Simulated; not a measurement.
# CrF6MgNi2I4, a composed functional: a self-consistent calculation at fixed positions

Program: an electronic-structure code (development build), plane waves with its own PAW datasets. The cell is a stack of two films. It was generated, and needn't be a real material.

## Input

Lengths are in Å, energies in eV and positions fractional. Keys for the starting density, mixing and convergence are left out.

```yaml
crystal:
  lattice:
    - [4.562288, -0.016228, 0.019357]
    - [-2.267089, -3.930285, -0.013992]
    - [0.071223, 0.018328, 16.67573]
  atoms:
    - { symbol: Cr, position: [0.080643, 0.070638, 0.125615] }
    - { symbol: F, position: [0.782726, 0.10851, 0.044779] }
    - { symbol: F, position: [0.401912, 0.330736, 0.045539] }
    - { symbol: F, position: [0.008964, 0.742981, 0.042437] }
    - { symbol: F, position: [0.347237, 0.027024, 0.207996] }
    - { symbol: F, position: [0.751285, 0.82225, 0.205195] }
    - { symbol: F, position: [0.119521, 0.397148, 0.203805] }
    - { symbol: Mg, position: [0.395576, 0.72104, 0.296353] }
    - { symbol: Ni, position: [0.161051, 0.680534, 0.521464] }
    - { symbol: Ni, position: [0.495804, 0.339876, 0.816499] }
    - { symbol: I, position: [0.805215, 0.018069, 0.443139] }
    - { symbol: I, position: [0.13855, 0.667661, 0.737867] }
    - { symbol: I, position: [0.491292, 0.370002, 0.590401] }
    - { symbol: I, position: [0.818852, 0.017461, 0.889084] }
kpoints:
  mp_grid: { grid: [5, 5, 1], shift: [0.5, 0.5, 0.0] }
magnetization:
  spin_polarized: false
scf:
  occupations: { method: methfessel_paxton, width: 0.0243 }
  lower_state_search: "off"
hamiltonian:
  pseudopotentials: { kind: paw }
  xc: { exchange: { slater: 0.34, rpw86: 0.66 }, correlation: pbe }
basis:
  ecutwfc: 420
```

## Result

- Free energy: -51654.3276 eV per cell, -3689.5948 eV per atom (its zero depends on the PAW datasets)
- Energy extrapolated to zero smearing: -51654.3279 eV per cell
- Valence electrons: 170
- k-points at the start of the run: 13
- Spin: not polarised

Electrons near each atom are the smooth valence density's integral over a sphere (radii in Å: Cr 1.40, F 0.96, Mg 1.40, Ni 1.38, I 1.40). The spheres may overlap, only waves up to 11 Å⁻¹ are summed, and the values aren't ionic charges.

| Atom | Electrons |
|---|---|
| Cr 1 | 14.05 |
| F 2 | 6.56 |
| F 3 | 6.57 |
| F 4 | 6.57 |
| F 5 | 6.69 |
| F 6 | 6.70 |
| F 7 | 6.70 |
| Mg 8 | 8.85 |
| Ni 9 | 17.12 |
| Ni 10 | 17.03 |
| I 11 | 15.04 |
| I 12 | 14.97 |
| I 13 | 15.03 |
| I 14 | 14.88 |

Long-wave Fourier components of the smooth valence density, as its integral over the cell times exp(-iG·r), in electrons:

| h k l | d, Å | Re | Im |
|---|---|---|---|
| 0 0 1 | 16.675 | 4.20 | 4.17 |
| 0 0 2 | 8.338 | 3.07 | -12.4 |
| 0 0 3 | 5.558 | -42.8 | -2.86 |
| 0 0 4 | 4.169 | 14.4 | -19.0 |
| 1 0 0 | 3.960 | 4.22 | -11.4 |
| 0 1 0 | 3.938 | 8.77 | 0.81 |
| 1 -1 0 | 3.936 | 7.75 | 4.54 |
| 1 0 1 | 3.858 | 4.68 | -1.24 |
| 1 0 -1 | 3.847 | 8.19 | 22.0 |
| 1 -1 1 | 3.838 | 46.0 | -9.22 |
| 0 1 -1 | 3.835 | 9.38 | 4.87 |
| 0 1 1 | 3.831 | 25.8 | -44.1 |
| 1 -1 -1 | 3.823 | -0.57 | 3.48 |
| 1 0 2 | 3.586 | -10.1 | 4.86 |

This state isn't known to be the ground state.
